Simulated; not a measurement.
# Ru2F6, r2SCAN with spin-orbit coupling: a self-consistent calculation at fixed positions

Program: an electronic-structure code (development build), plane waves with its own PAW datasets. The cell is strained, with displaced atoms. It was generated, and needn't be a real material.

## Input

Lengths are in Å, energies in eV and positions fractional. Keys for the starting density, mixing and convergence are left out.

```yaml
crystal:
  lattice:
    - [-0.035617, -2.714826, 3.97006]
    - [2.227904, -1.638773, -4.036723]
    - [3.075139, 1.692817, 4.026604]
  atoms:
    - { symbol: Ru, position: [0.997396, 0.008078, 0.003401], spin: 2, spin_axis: [0.57567, 0.3169, 0.75378] }
    - { symbol: Ru, position: [0.510245, 0.50414, 0.497084], spin: 2, spin_axis: [0.57567, 0.3169, 0.75378] }
    - { symbol: F, position: [0.399648, 0.899119, 0.753398] }
    - { symbol: F, position: [0.098817, 0.241378, 0.741157] }
    - { symbol: F, position: [0.763248, 0.607379, 0.747608] }
    - { symbol: F, position: [0.601276, 0.09089, 0.251791] }
    - { symbol: F, position: [0.905763, 0.750832, 0.245675] }
    - { symbol: F, position: [0.262008, 0.400771, 0.238118] }
kpoints:
  mp_grid: { grid: [5, 5, 4], shift: [0.0, 0.0, 0.5] }
magnetization:
  noncollinear: true
  spin_orbit: true
scf:
  occupations: { method: gaussian, width: 0.0959 }
hamiltonian:
  pseudopotentials: { kind: paw_fr }
  xc: r2scan
basis:
  ecutwfc: 500
```

## Result

- Free energy: -16623.8260 eV per cell, -2077.9783 eV per atom (its zero depends on the PAW datasets)
- Energy extrapolated to zero smearing: -16623.8217 eV per cell
- Valence electrons: 74
- k-points at the start of the run: 100
- Spin: spinor wavefunctions
- Total spin moment of the cell: about (1.1, 0.6, 1.5) μB

Electrons near each atom are the smooth valence density's integral over a sphere (radii in Å: Ru 1.40, F 0.96). The spheres may overlap, only waves up to 11 Å⁻¹ are summed, and the values aren't ionic charges. The spin moments are the program's own, under a smooth weight round each atom that overlaps its neighbours', so an atom can show some of a neighbour's spin and they needn't add up to the total.

| Atom | Electrons | Spin moment (x, y, z), μB |
|---|---|---|
| Ru 1 | 15.80 | 0.43, 0.25, 0.57 |
| Ru 2 | 15.60 | 0.39, 0.21, 0.50 |
| F 3 | 6.79 | 0.08, 0.04, 0.11 |
| F 4 | 6.77 | 0.07, 0.04, 0.09 |
| F 5 | 6.82 | 0.10, 0.06, 0.12 |
| F 6 | 6.81 | 0.09, 0.05, 0.12 |
| F 7 | 6.78 | 0.07, 0.04, 0.09 |
| F 8 | 6.82 | 0.10, 0.06, 0.12 |

Long-wave Fourier components of the smooth valence density, as its integral over the cell times exp(-iG·r), in electrons:

| h k l | d, Å | Re | Im |
|---|---|---|---|
| 0 0 1 | 4.550 | 0.24 | -0.47 |
| 0 1 0 | 4.030 | 0.68 | 0.29 |
| 1 0 0 | 4.022 | 0.27 | 0.81 |
| 1 -1 1 | 4.008 | 0.30 | 0.62 |
| 0 1 -1 | 3.647 | 23.6 | -0.78 |
| 1 -1 0 | 3.574 | 23.8 | 0.06 |
| 1 0 1 | 3.524 | 23.1 | -0.10 |
| 1 0 -1 | 2.675 | 15.2 | -1.39 |
| 1 -1 2 | 2.646 | 15.7 | -0.94 |
| 0 1 1 | 2.630 | 14.9 | -0.21 |
| 1 -2 1 | 2.446 | 1.55 | 1.30 |
| 1 1 0 | 2.436 | 1.27 | -0.49 |
| 2 -1 1 | 2.405 | 0.76 | 0.66 |
| 0 1 -2 | 2.323 | 0.09 | -0.95 |

This state isn't known to be the ground state.
